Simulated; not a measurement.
# Zn2Cs4Se4, PBE: a self-consistent calculation at fixed positions

Program: an electronic-structure code (development build), plane waves with its own PAW datasets. The cell is a known structure type with other elements put in, at an estimated volume. It was generated, and needn't be a real material.

## Input

Lengths are in Å, energies in eV and positions fractional. Keys for the starting density, mixing and convergence are left out.

```yaml
crystal:
  lattice:
    - [7.952542, 0.0, 0.0]
    - [0.0, 10.036939, 0.0]
    - [0.0, 0.0, 4.577455]
  atoms:
    - { symbol: Zn, position: [0.5, 0.5, 0.0] }
    - { symbol: Zn, position: [0.0, 0.0, 0.0] }
    - { symbol: Cs, position: [0.39222, 0.83311, 0.5] }
    - { symbol: Cs, position: [0.60778, 0.16689, 0.5] }
    - { symbol: Cs, position: [0.89222, 0.66689, 0.5] }
    - { symbol: Cs, position: [0.10778, 0.33311, 0.5] }
    - { symbol: Se, position: [0.23025, 0.59445, 0.0] }
    - { symbol: Se, position: [0.76975, 0.40555, 0.0] }
    - { symbol: Se, position: [0.73025, 0.90555, 0.0] }
    - { symbol: Se, position: [0.26975, 0.09445, 0.0] }
kpoints:
  mp_grid: { grid: [3, 2, 4], shift: [0.5, 0.5, 0.5] }
magnetization:
  spin_polarized: false
scf:
  occupations: { method: methfessel_paxton, width: 0.1043 }
  lower_state_search: "off"
hamiltonian:
  pseudopotentials: { kind: paw }
  xc: pbe
basis:
  ecutwfc: 420
```

## Result

- Free energy: -51206.5564 eV per cell, -5120.6556 eV per atom (its zero depends on the PAW datasets)
- Energy extrapolated to zero smearing: -51206.5564 eV per cell
- Valence electrons: 124
- k-points at the start of the run: 4
- Spin: not polarised

Electrons near each atom are the smooth valence density's integral over a sphere (radii in Å: Zn 1.40, Cs 1.40, Se 1.40). The spheres may overlap, only waves up to 11 Å⁻¹ are summed, and the values aren't ionic charges.

| Atom | Electrons |
|---|---|
| Zn 1 | 11.17 |
| Zn 2 | 11.17 |
| Cs 3 | 6.71 |
| Cs 4 | 6.71 |
| Cs 5 | 6.71 |
| Cs 6 | 6.71 |
| Se 7 | 14.99 |
| Se 8 | 14.99 |
| Se 9 | 14.99 |
| Se 10 | 14.99 |

Long-wave Fourier components of the smooth valence density, as its integral over the cell times exp(-iG·r), in electrons:

| h k l | d, Å | Re | Im |
|---|---|---|---|
| 1 1 0 | 6.233 | 5.04 | 0.00 |
| 1 -1 0 | 6.233 | 5.04 | 0.00 |
| 0 2 0 | 5.019 | 29.8 | 0.00 |
| 0 0 1 | 4.577 | 52.5 | 0.00 |
| 1 2 0 | 4.244 | -37.7 | 0.00 |
| 1 -2 0 | 4.244 | 37.7 | 0.00 |
| 2 0 0 | 3.976 | -27.0 | 0.00 |
| 2 1 0 | 3.697 | -7.97 | 0.00 |
| 2 -1 0 | 3.697 | 7.97 | 0.00 |
| 1 1 1 | 3.689 | 20.1 | 0.00 |
| 1 1 -1 | 3.689 | 20.1 | 0.00 |
| 1 -1 1 | 3.689 | 20.1 | 0.00 |
| 1 -1 -1 | 3.689 | 20.1 | 0.00 |
| 0 2 1 | 3.382 | 42.9 | 0.00 |

This state isn't known to be the ground state.
